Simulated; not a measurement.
# Nb4GeS8, PBE: a self-consistent calculation at fixed positions

Program: an electronic-structure code (development build), plane waves with its own PAW datasets. The cell is a known structure type with other elements put in, at an estimated volume. It was generated, and needn't be a real material.

## Input

Lengths are in Å, energies in eV and positions fractional. Keys for the starting density, mixing and convergence are left out.

```yaml
crystal:
  lattice:
    - [0.0, 4.845186, 4.845186]
    - [4.845186, 0.0, 4.845186]
    - [4.845186, 4.845186, 0.0]
  atoms:
    - { symbol: Nb, position: [0.606, 0.606, 0.606] }
    - { symbol: Nb, position: [0.182, 0.606, 0.606] }
    - { symbol: Nb, position: [0.606, 0.606, 0.182] }
    - { symbol: Nb, position: [0.606, 0.182, 0.606] }
    - { symbol: Ge, position: [0.0, 0.0, 0.0] }
    - { symbol: S, position: [0.3707, 0.3707, 0.3707] }
    - { symbol: S, position: [0.8879, 0.3707, 0.3707] }
    - { symbol: S, position: [0.3707, 0.3707, 0.8879] }
    - { symbol: S, position: [0.3707, 0.8879, 0.3707] }
    - { symbol: S, position: [0.8642, 0.8642, 0.8642] }
    - { symbol: S, position: [0.4074, 0.8642, 0.8642] }
    - { symbol: S, position: [0.8642, 0.8642, 0.4074] }
    - { symbol: S, position: [0.8642, 0.4074, 0.8642] }
kpoints:
  mp_grid: { grid: [3, 3, 3], shift: [0.0, 0.0, 0.0] }
magnetization:
  spin_polarized: false
scf:
  occupations: { method: fermi_dirac }
  lower_state_search: "off"
hamiltonian:
  pseudopotentials: { kind: paw }
  xc: pbe
basis:
  ecutwfc: 420
```

## Result

- Free energy: -29730.8936 eV per cell, -2286.9918 eV per atom (its zero depends on the PAW datasets)
- Energy extrapolated to zero smearing: -29730.7874 eV per cell
- Valence electrons: 114
- k-points at the start of the run: 4
- Spin: not polarised

Electrons near each atom are the smooth valence density's integral over a sphere (radii in Å: Nb 1.40, Ge 1.40, S 1.32). The spheres may overlap, only waves up to 11 Å⁻¹ are summed, and the values aren't ionic charges.

| Atom | Electrons |
|---|---|
| Nb 1 | 11.89 |
| Nb 2 | 11.89 |
| Nb 3 | 11.89 |
| Nb 4 | 11.89 |
| Ge 5 | 13.17 |
| S 6 | 5.74 |
| S 7 | 5.74 |
| S 8 | 5.74 |
| S 9 | 5.74 |
| S 10 | 5.56 |
| S 11 | 5.56 |
| S 12 | 5.56 |
| S 13 | 5.56 |

Long-wave Fourier components of the smooth valence density, as its integral over the cell times exp(-iG·r), in electrons:

| h k l | d, Å | Re | Im |
|---|---|---|---|
| 0 0 1 | 5.595 | -9.18 | 10.7 |
| 0 1 0 | 5.595 | -9.18 | 10.7 |
| 1 0 0 | 5.595 | -9.18 | 10.7 |
| 1 1 1 | 5.595 | -9.18 | -10.7 |
| 0 1 1 | 4.845 | 17.9 | 0.00 |
| 1 0 1 | 4.845 | 17.9 | 0.00 |
| 1 1 0 | 4.845 | 17.9 | 0.00 |
| 0 1 -1 | 3.426 | 12.2 | 0.00 |
| 1 0 -1 | 3.426 | 12.2 | 0.00 |
| 1 1 2 | 3.426 | 12.2 | 0.00 |
| 1 2 1 | 3.426 | 12.2 | 0.00 |
| 1 -1 0 | 3.426 | 12.2 | 0.00 |
| 2 1 1 | 3.426 | 12.2 | 0.00 |
| 1 1 -1 | 2.922 | 16.2 | -8.90 |

This state isn't known to be the ground state.
